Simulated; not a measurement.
# Te8Sc8, revPBE: a self-consistent calculation at fixed positions

Program: an electronic-structure code (development build), plane waves with its own PAW datasets. The cell is a slab in vacuum. It was generated, and needn't be a real material.

## Input

Lengths are in Å, energies in eV and positions fractional. Keys for the starting density, mixing and convergence are left out.

```yaml
crystal:
  lattice:
    - [6.940485, 0.0, 0.0]
    - [-0.01721, -13.297245, 0.0]
    - [0.0, 0.0, 19.24331906]
  atoms:
    - { symbol: Te, position: [0.415736, 0.25185, 0.45357101] }
    - { symbol: Te, position: [0.931749, 0.245259, 0.55745823] }
    - { symbol: Te, position: [0.104384, 0.744301, 0.44171174] }
    - { symbol: Te, position: [0.580668, 0.754065, 0.54534171] }
    - { symbol: Te, position: [0.740276, 0.998443, 0.44864716] }
    - { symbol: Te, position: [0.249169, 0.011414, 0.55761534] }
    - { symbol: Te, position: [0.755099, 0.488449, 0.44736481] }
    - { symbol: Te, position: [0.250679, 0.499305, 0.55465788] }
    - { symbol: Sc, position: [0.419117, 0.613934, 0.45432117] }
    - { symbol: Sc, position: [0.944829, 0.629256, 0.55828826] }
    - { symbol: Sc, position: [0.094669, 0.104992, 0.45482063] }
    - { symbol: Sc, position: [0.572202, 0.105297, 0.55207748] }
    - { symbol: Sc, position: [0.438781, 0.89127, 0.45395657] }
    - { symbol: Sc, position: [0.918348, 0.879094, 0.5507552] }
    - { symbol: Sc, position: [0.087697, 0.397997, 0.45213941] }
    - { symbol: Sc, position: [0.584964, 0.38893, 0.54691797] }
kpoints:
  mp_grid: { grid: [3, 2, 1], shift: [0.0, 0.5, 0.0] }
magnetization:
  spin_polarized: false
scf:
  occupations: { method: gaussian, width: 0.0406 }
  lower_state_search: "off"
hamiltonian:
  pseudopotentials: { kind: paw }
  xc: revpbe
efield:
  axis: 3
  dipole_correction: true
basis:
  ecutwfc: 420
```

## Result

- Free energy: -73008.9667 eV per cell, -4563.0604 eV per atom (its zero depends on the PAW datasets)
- Energy extrapolated to zero smearing: -73008.9529 eV per cell
- Valence electrons: 216
- k-points at the start of the run: 3
- Spin: not polarised

Electrons near each atom are the smooth valence density's integral over a sphere (radii in Å: Te 1.40, Sc 1.40). The spheres may overlap, only waves up to 11 Å⁻¹ are summed, and the values aren't ionic charges.

| Atom | Electrons |
|---|---|
| Te 1 | 14.21 |
| Te 2 | 14.14 |
| Te 3 | 14.19 |
| Te 4 | 14.26 |
| Te 5 | 14.38 |
| Te 6 | 14.38 |
| Te 7 | 14.34 |
| Te 8 | 14.37 |
| Sc 9 | 9.58 |
| Sc 10 | 9.44 |
| Sc 11 | 9.57 |
| Sc 12 | 9.60 |
| Sc 13 | 9.66 |
| Sc 14 | 9.48 |
| Sc 15 | 9.60 |
| Sc 16 | 9.59 |

Long-wave Fourier components of the smooth valence density, as its integral over the cell times exp(-iG·r), in electrons:

| h k l | d, Å | Re | Im |
|---|---|---|---|
| 0 0 1 | 19.243 | -201 | 2.09 |
| 0 1 0 | 13.297 | 0.86 | 0.31 |
| 0 1 1 | 10.940 | 0.68 | 0.91 |
| 0 1 -1 | 10.940 | -2.33 | -1.28 |
| 0 0 2 | 9.622 | 162 | -3.33 |
| 0 1 2 | 7.795 | -1.65 | -2.04 |
| 0 1 -2 | 7.795 | 3.10 | 1.74 |
| 1 0 0 | 6.941 | -1.50 | -4.77 |
| 0 2 0 | 6.649 | 11.9 | -0.39 |
| 1 0 1 | 6.529 | 1.62 | 5.97 |
| 1 0 -1 | 6.529 | 2.85 | 2.68 |
| 0 0 3 | 6.414 | -107 | 3.25 |
| 0 2 1 | 6.284 | -9.06 | -0.26 |
| 0 2 -1 | 6.284 | -13.0 | 0.52 |

This state isn't known to be the ground state.
